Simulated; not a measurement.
# P4Be2, r2SCAN: a self-consistent calculation at fixed positions

Program: an electronic-structure code (development build), plane waves with its own PAW datasets. The cell is a known structure type with other elements put in, at an estimated volume. It was generated, and needn't be a real material.

## Input

Lengths are in Å, energies in eV and positions fractional. Keys for the starting density, mixing and convergence are left out.

```yaml
crystal:
  lattice:
    - [0.0, 2.94159, 0.0]
    - [3.981423, -1.470795, 0.0]
    - [-0.595793, 1.470795, -5.99139]
  atoms:
    - { symbol: P, position: [0.6017, 0.8029, 0.5995] }
    - { symbol: P, position: [0.3983, 0.1971, 0.4005] }
    - { symbol: P, position: [0.1437, 0.2586, 0.9712] }
    - { symbol: P, position: [0.8563, 0.7414, 0.0288] }
    - { symbol: Be, position: [0.8426, 0.3894, 0.7042] }
    - { symbol: Be, position: [0.1574, 0.6106, 0.2958] }
kpoints:
  mp_grid: { grid: [7, 5, 3], shift: [0.0, 0.5, 0.0] }
magnetization:
  spin_polarized: false
scf:
  occupations: { method: fermi_dirac }
  lower_state_search: "off"
hamiltonian:
  pseudopotentials: { kind: paw }
  xc: r2scan
basis:
  ecutwfc: 500
```

## Result

- Free energy: -3219.9032 eV per cell, -536.6505 eV per atom (its zero depends on the PAW datasets)
- Energy extrapolated to zero smearing: -3219.8655 eV per cell
- Valence electrons: 24
- k-points at the start of the run: 53
- Spin: not polarised

Electrons near each atom are the smooth valence density's integral over a sphere (radii in Å: P 1.39, Be 1.31). The spheres may overlap, only waves up to 11 Å⁻¹ are summed, and the values aren't ionic charges.

| Atom | Electrons |
|---|---|
| P 1 | 4.69 |
| P 2 | 4.69 |
| P 3 | 5.00 |
| P 4 | 5.00 |
| Be 5 | 2.39 |
| Be 6 | 2.39 |

Long-wave Fourier components of the smooth valence density, as its integral over the cell times exp(-iG·r), in electrons:

| h k l | d, Å | Re | Im |
|---|---|---|---|
| 0 0 1 | 5.991 | 0.51 | 0.00 |
| 0 1 0 | 3.962 | -0.03 | 0.00 |
| 0 1 -1 | 3.466 | -0.40 | 0.00 |
| 0 1 1 | 3.164 | -1.59 | 0.00 |
| 0 0 2 | 2.996 | 3.36 | 0.00 |
| 1 0 0 | 2.708 | -0.03 | 0.00 |
| 1 -1 1 | 2.708 | -0.04 | 0.00 |
| 1 0 1 | 2.667 | 2.02 | 0.00 |
| 1 -1 0 | 2.667 | 2.03 | 0.00 |
| 0 1 -2 | 2.512 | -2.00 | 0.00 |
| 1 0 -1 | 2.307 | 2.50 | 0.00 |
| 1 -1 2 | 2.307 | 2.49 | 0.00 |
| 0 1 2 | 2.283 | 2.04 | 0.00 |
| 1 0 2 | 2.234 | 1.53 | 0.00 |

This state isn't known to be the ground state.
